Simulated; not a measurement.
# TlDyAu, PBE: a self-consistent calculation at fixed positions

Program: an electronic-structure code (development build), plane waves with its own PAW datasets. The cell is a known structure type with other elements put in, then strained and with its atoms displaced. It was generated, and needn't be a real material.

## Input

Lengths are in Å, energies in eV and positions fractional. Keys for the starting density, mixing and convergence are left out.

```yaml
crystal:
  lattice:
    - [-0.010231, 3.27121, 3.308753]
    - [3.370385, 0.002363, 3.29616]
    - [3.350191, 3.238423, 0.022556]
  atoms:
    - { symbol: Tl, position: [0.985448, 0.933385, 0.001558] }
    - { symbol: Dy, position: [0.420833, 0.478485, 0.577505] }
    - { symbol: Au, position: [0.279843, 0.231355, 0.261244] }
kpoints:
  mp_grid: { grid: [5, 5, 5], shift: [0.0, 0.5, 0.5] }
magnetization:
  spin_polarized: false
scf:
  occupations: { method: fermi_dirac }
  lower_state_search: "off"
hamiltonian:
  pseudopotentials: { kind: paw }
  xc: pbe
basis:
  ecutwfc: 420
```

## Result

- Free energy: -35195.8383 eV per cell, -11731.9461 eV per atom (its zero depends on the PAW datasets)
- Energy extrapolated to zero smearing: -35195.4529 eV per cell
- Valence electrons: 52
- k-points at the start of the run: 63
- Spin: not polarised

Electrons near each atom are the smooth valence density's integral over a sphere (radii in Å: Tl 1.40, Dy 1.40, Au 1.40). The spheres may overlap, only waves up to 11 Å⁻¹ are summed, and the values aren't ionic charges.

| Atom | Electrons |
|---|---|
| Tl 1 | 11.50 |
| Dy 2 | 18.06 |
| Au 3 | 18.13 |

Long-wave Fourier components of the smooth valence density, as its integral over the cell times exp(-iG·r), in electrons:

| h k l | d, Å | Re | Im |
|---|---|---|---|
| 1 0 0 | 3.835 | -6.99 | -20.0 |
| 1 1 1 | 3.819 | -4.98 | 15.8 |
| 0 1 0 | 3.815 | -5.05 | -12.3 |
| 0 0 1 | 3.784 | -5.30 | -7.09 |
| 0 1 1 | 3.365 | 7.07 | -2.23 |
| 1 1 0 | 3.291 | 4.90 | 12.6 |
| 1 0 1 | 3.253 | 8.73 | 3.94 |
| 1 2 1 | 2.357 | 22.0 | 6.65 |
| 1 -1 0 | 2.350 | 22.9 | -0.57 |
| 1 0 -1 | 2.349 | 19.5 | 8.11 |
| 1 1 2 | 2.328 | 22.6 | -2.96 |
| 2 1 1 | 2.326 | 20.7 | 6.09 |
| 0 1 -1 | 2.301 | 21.1 | 9.52 |
| 1 -1 -1 | 2.024 | -0.52 | -0.96 |

This state isn't known to be the ground state.
